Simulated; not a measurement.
# Bi2TmIO4, PBEsol: a self-consistent calculation at fixed positions

Program: an electronic-structure code (development build), plane waves with its own PAW datasets. The cell is a known structure type with other elements put in, then strained and with its atoms displaced. It was generated, and needn't be a real material.

## Input

Lengths are in Å, energies in eV and positions fractional. Keys for the starting density, mixing and convergence are left out.

```yaml
crystal:
  lattice:
    - [3.849956, -0.035454, -0.024902]
    - [-0.035454, 3.79432, 0.019195]
    - [-0.060682, 0.046776, 9.203808]
  atoms:
    - { symbol: Bi, position: [0.46676, 0.505981, 0.758289] }
    - { symbol: Bi, position: [0.463913, 0.487254, 0.282457] }
    - { symbol: Tm, position: [0.969796, 0.979535, 0.019074] }
    - { symbol: I, position: [0.036821, 0.006325, 0.500486] }
    - { symbol: O, position: [0.489035, 0.002777, 0.865538] }
    - { symbol: O, position: [0.040043, 0.518757, 0.841075] }
    - { symbol: O, position: [0.491863, 0.994433, 0.143845] }
    - { symbol: O, position: [0.993922, 0.516334, 0.160624] }
kpoints:
  mp_grid: { grid: [5, 5, 2], shift: [0.0, 0.5, 0.5] }
magnetization:
  spin_polarized: false
scf:
  occupations: { method: fermi_dirac }
  lower_state_search: "off"
hamiltonian:
  pseudopotentials: { kind: paw }
  xc: pbesol
basis:
  ecutwfc: 420
```

## Result

- Free energy: -46957.3857 eV per cell, -5869.6732 eV per atom (its zero depends on the PAW datasets)
- Energy extrapolated to zero smearing: -46957.1438 eV per cell
- Valence electrons: 94
- k-points at the start of the run: 25
- Spin: not polarised

Electrons near each atom are the smooth valence density's integral over a sphere (radii in Å: Bi 1.40, Tm 1.40, I 1.40, O 0.95). The spheres may overlap, only waves up to 11 Å⁻¹ are summed, and the values aren't ionic charges.

| Atom | Electrons |
|---|---|
| Bi 1 | 13.33 |
| Bi 2 | 12.79 |
| Tm 3 | 21.02 |
| I 4 | 15.15 |
| O 5 | 5.72 |
| O 6 | 5.85 |
| O 7 | 5.69 |
| O 8 | 5.71 |

Long-wave Fourier components of the smooth valence density, as its integral over the cell times exp(-iG·r), in electrons:

| h k l | d, Å | Re | Im |
|---|---|---|---|
| 0 0 1 | 9.203 | 17.4 | -2.52 |
| 0 0 2 | 4.601 | 4.42 | 1.00 |
| 1 0 0 | 3.849 | 10.2 | -5.27 |
| 0 1 0 | 3.794 | 10.4 | 2.58 |
| 1 0 -1 | 3.568 | 4.38 | 7.40 |
| 1 0 1 | 3.535 | 7.36 | 3.01 |
| 0 1 1 | 3.520 | 7.29 | 1.04 |
| 0 1 -1 | 3.495 | 8.56 | 5.79 |
| 0 0 3 | 3.068 | -8.95 | -6.12 |
| 1 0 -2 | 2.971 | 34.2 | 11.7 |
| 0 1 2 | 2.942 | 42.7 | -6.07 |
| 1 0 2 | 2.934 | 39.4 | -3.43 |
| 0 1 -2 | 2.913 | 40.6 | 8.73 |
| 1 -1 0 | 2.727 | 20.9 | 1.37 |

This state isn't known to be the ground state.
